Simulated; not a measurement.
# Mn4Cl, CAM-B3LYP: a self-consistent calculation at fixed positions

Program: an electronic-structure code (development build), plane waves with its own PAW datasets. The cell is a known structure type with other elements put in, at an estimated volume. It was generated, and needn't be a real material.

## Input

Lengths are in Å, energies in eV and positions fractional. Keys for the starting density, mixing and convergence are left out.

```yaml
crystal:
  lattice:
    - [4.37099234, 0.0, 0.0]
    - [0.0, 4.37099234, 0.0]
    - [0.0, 0.0, 4.37099234]
  atoms:
    - { symbol: Mn, position: [0.265, 0.265, 0.265], spin: 3.15 }
    - { symbol: Mn, position: [0.265, 0.735, 0.735], spin: -3.15 }
    - { symbol: Mn, position: [0.735, 0.735, 0.265], spin: 3.15 }
    - { symbol: Mn, position: [0.735, 0.265, 0.735], spin: -3.15 }
    - { symbol: Cl, position: [0.0, 0.0, 0.0] }
  symmetry: { detect: false, time_reversal: true }
kpoints:
  mp_grid: { grid: [3, 3, 3], shift: [0, 0, 0] }
magnetization:
  spin_polarized: true
scf:
  occupations: { method: fermi_dirac }
hamiltonian:
  pseudopotentials: { kind: paw }
  xc: cam_b3lyp
basis:
  ecutwfc: 420
```

## Result

The hybrid ran on the mesh above. Its density was then corrected to a 4×4×4 mesh, by adding the change that a BLYP run showed between the two meshes.

- Free energy: -16702.3454 eV per cell, -3340.4691 eV per atom (its zero depends on the PAW datasets)
- Energy extrapolated to zero smearing: -16702.3428 eV per cell
- Valence electrons: 67
- k-points at the start of the run: 14
- Spin: collinear
- Total spin moment of the cell: about 0.1 μB

Electrons near each atom are the smooth valence density's integral over a sphere (radii in Å: Mn 1.40, Cl 1.28). The spheres may overlap, only waves up to 11 Å⁻¹ are summed, and the values aren't ionic charges. The spin moments are the program's own, from other spheres that don't overlap.

| Atom | Electrons | Spin moment, μB |
|---|---|---|
| Mn 1 | 14.45 | 3.66 |
| Mn 2 | 14.46 | -3.64 |
| Mn 3 | 14.45 | 3.66 |
| Mn 4 | 14.46 | -3.63 |
| Cl 5 | 7.27 | 0.01 |

Long-wave Fourier components of the smooth valence density, as its integral over the cell times exp(-iG·r), in electrons:

| h k l | d, Å | Re | Im |
|---|---|---|---|
| 0 0 1 | 4.371 | 0.15 | 0.01 |
| 0 1 0 | 4.371 | 0.23 | 0.00 |
| 1 0 0 | 4.371 | 0.25 | 0.00 |
| 0 1 1 | 3.091 | 3.96 | -0.01 |
| 0 1 -1 | 3.091 | 3.96 | 0.01 |
| 1 0 1 | 3.091 | 3.98 | 0.00 |
| 1 0 -1 | 3.091 | 3.98 | 0.00 |
| 1 1 0 | 3.091 | 3.98 | 0.00 |
| 1 -1 0 | 3.091 | 3.98 | 0.00 |
| 1 1 1 | 2.524 | 2.73 | 36.3 |
| 1 1 -1 | 2.524 | 2.73 | -36.3 |
| 1 -1 1 | 2.524 | 2.72 | -36.3 |
| 1 -1 -1 | 2.524 | 2.73 | 36.3 |
| 0 0 2 | 2.186 | -30.0 | 0.01 |

This state isn't known to be the ground state.
